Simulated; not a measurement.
# F2, PBE: a self-consistent calculation at fixed positions

Program: an electronic-structure code (development build), plane waves with its own PAW datasets. The cell is a known structure type with other elements put in, at an estimated volume. It was generated, and needn't be a real material.

## Input

Lengths are in Å, energies in eV and positions fractional. Keys for the starting density, mixing and convergence are left out.

```yaml
crystal:
  lattice:
    - [5.103782, 0.0, 0.0]
    - [0.0, 5.103782, 0.0]
    - [0.0, 0.0, 3.697683]
  atoms:
    - { symbol: F, position: [0.75, 0.25, 0.0] }
    - { symbol: F, position: [0.25, 0.75, 0.0] }
kpoints:
  mp_grid: { grid: [4, 4, 5], shift: [0.0, 0.0, 0.5] }
magnetization:
  spin_polarized: false
scf:
  occupations: { method: fermi_dirac }
  lower_state_search: "off"
hamiltonian:
  pseudopotentials: { kind: paw }
  xc: pbe
basis:
  ecutwfc: 420
```

## Result

- Free energy: -1608.1430 eV per cell, -804.0715 eV per atom (its zero depends on the PAW datasets)
- Energy extrapolated to zero smearing: -1607.8984 eV per cell
- Valence electrons: 14
- k-points at the start of the run: 18
- Spin: not polarised

Electrons near each atom are the smooth valence density's integral over a sphere (radii in Å: F 0.96). The spheres may overlap, only waves up to 11 Å⁻¹ are summed, and the values aren't ionic charges.

| Atom | Electrons |
|---|---|
| F 1 | 6.23 |
| F 2 | 6.23 |

Long-wave Fourier components of the smooth valence density, as its integral over the cell times exp(-iG·r), in electrons:

| h k l | d, Å | Re | Im |
|---|---|---|---|
| 0 0 1 | 3.698 | 11.5 | 0.00 |
| 1 1 0 | 3.609 | 11.4 | 0.00 |
| 1 -1 0 | 3.609 | -11.4 | 0.00 |
| 1 1 1 | 2.583 | 9.56 | 0.00 |
| 1 1 -1 | 2.583 | 9.56 | 0.00 |
| 1 -1 1 | 2.583 | -9.56 | 0.00 |
| 1 -1 -1 | 2.583 | -9.56 | 0.00 |
| 0 2 0 | 2.552 | -9.48 | 0.00 |
| 2 0 0 | 2.552 | -9.48 | 0.00 |
| 0 2 1 | 2.100 | -8.05 | 0.00 |
| 0 2 -1 | 2.100 | -8.05 | 0.00 |
| 2 0 1 | 2.100 | -8.05 | 0.00 |
| 2 0 -1 | 2.100 | -8.05 | 0.00 |
| 0 0 2 | 1.849 | 7.01 | 0.00 |

This state isn't known to be the ground state.
